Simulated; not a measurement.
# Tb2N2, r2SCANh: a self-consistent calculation at fixed positions

Program: an electronic-structure code (development build), plane waves with its own PAW datasets. The cell is strained, with displaced atoms. It was generated, and needn't be a real material.

## Input

Lengths are in Å, energies in eV and positions fractional. Keys for the starting density, mixing and convergence are left out.

```yaml
crystal:
  lattice:
    - [-2.411279, 0.014276, 2.39665]
    - [2.381138, -0.004903, 2.366509]
    - [-0.019179, 4.820564, 0.009373]
  atoms:
    - { symbol: Tb, position: [0.025573, 0.001259, 0.009339], spin: 6.0 }
    - { symbol: Tb, position: [0.557793, 0.537177, 0.466547], spin: 6.0 }
    - { symbol: "N", position: [0.00164, 0.99991, 0.481368] }
    - { symbol: "N", position: [0.524783, 0.579135, 0.041209] }
kpoints:
  mp_grid: { grid: [3, 3, 2], shift: [0, 0, 0] }
magnetization:
  spin_polarized: true
scf:
  occupations: { method: fermi_dirac }
hamiltonian:
  pseudopotentials: { kind: paw }
  xc: r2scanh
basis:
  ecutwfc: 500
```

## Result

The hybrid ran on the mesh above. Its free energy and density were then corrected to a 5×5×4 mesh, by adding the change that an r2SCAN run showed between the two meshes.

- Free energy: -20687.5798 eV per cell, -5171.8950 eV per atom (its zero depends on the PAW datasets)
- Valence electrons: 48
- k-points at the start of the run: 10
- Spin: collinear
- Total spin moment of the cell: about 11.8 μB

Electrons near each atom are the smooth valence density's integral over a sphere (radii in Å: Tb 1.40, N 1.02). The spheres may overlap, only waves up to 11 Å⁻¹ are summed, and the values aren't ionic charges. The spin moments are the program's own, from other spheres that don't overlap.

| Atom | Electrons | Spin moment, μB |
|---|---|---|
| Tb 1 | 17.08 | 5.91 |
| Tb 2 | 17.23 | 5.87 |
| N 3 | 5.01 | -0.08 |
| N 4 | 5.07 | -0.09 |

Long-wave Fourier components of the smooth valence density, as the integral over the cell of the density times exp(-iG·r), in electrons:

| h k l | d, Å | Re | Im |
|---|---|---|---|
| 0 0 1 | 4.820 | 0.14 | -5.78 |
| 1 0 0 | 3.400 | 0.70 | 3.05 |
| 0 1 0 | 3.357 | 0.81 | 4.70 |
| 1 0 1 | 2.789 | 15.0 | -3.05 |
| 1 0 -1 | 2.767 | 13.3 | -6.92 |
| 0 1 -1 | 2.759 | 14.1 | -2.93 |
| 0 1 1 | 2.751 | 15.9 | 0.94 |
| 0 0 2 | 2.410 | 23.4 | 1.97 |
| 1 -1 0 | 2.396 | 24.2 | -1.69 |
| 1 1 0 | 2.381 | 22.1 | -8.57 |
| 1 -1 1 | 2.152 | -0.14 | -2.42 |
| 1 -1 -1 | 2.139 | 0.05 | 3.62 |
| 1 1 1 | 2.138 | -0.47 | -0.93 |
| 1 1 -1 | 2.132 | 2.31 | 4.32 |

This state isn't known to be the ground state. The atoms' spin moments are those before the correction to the finer mesh. A hybrid can settle in a wrong state on a partly filled d or f shell, so these values are doubtful.
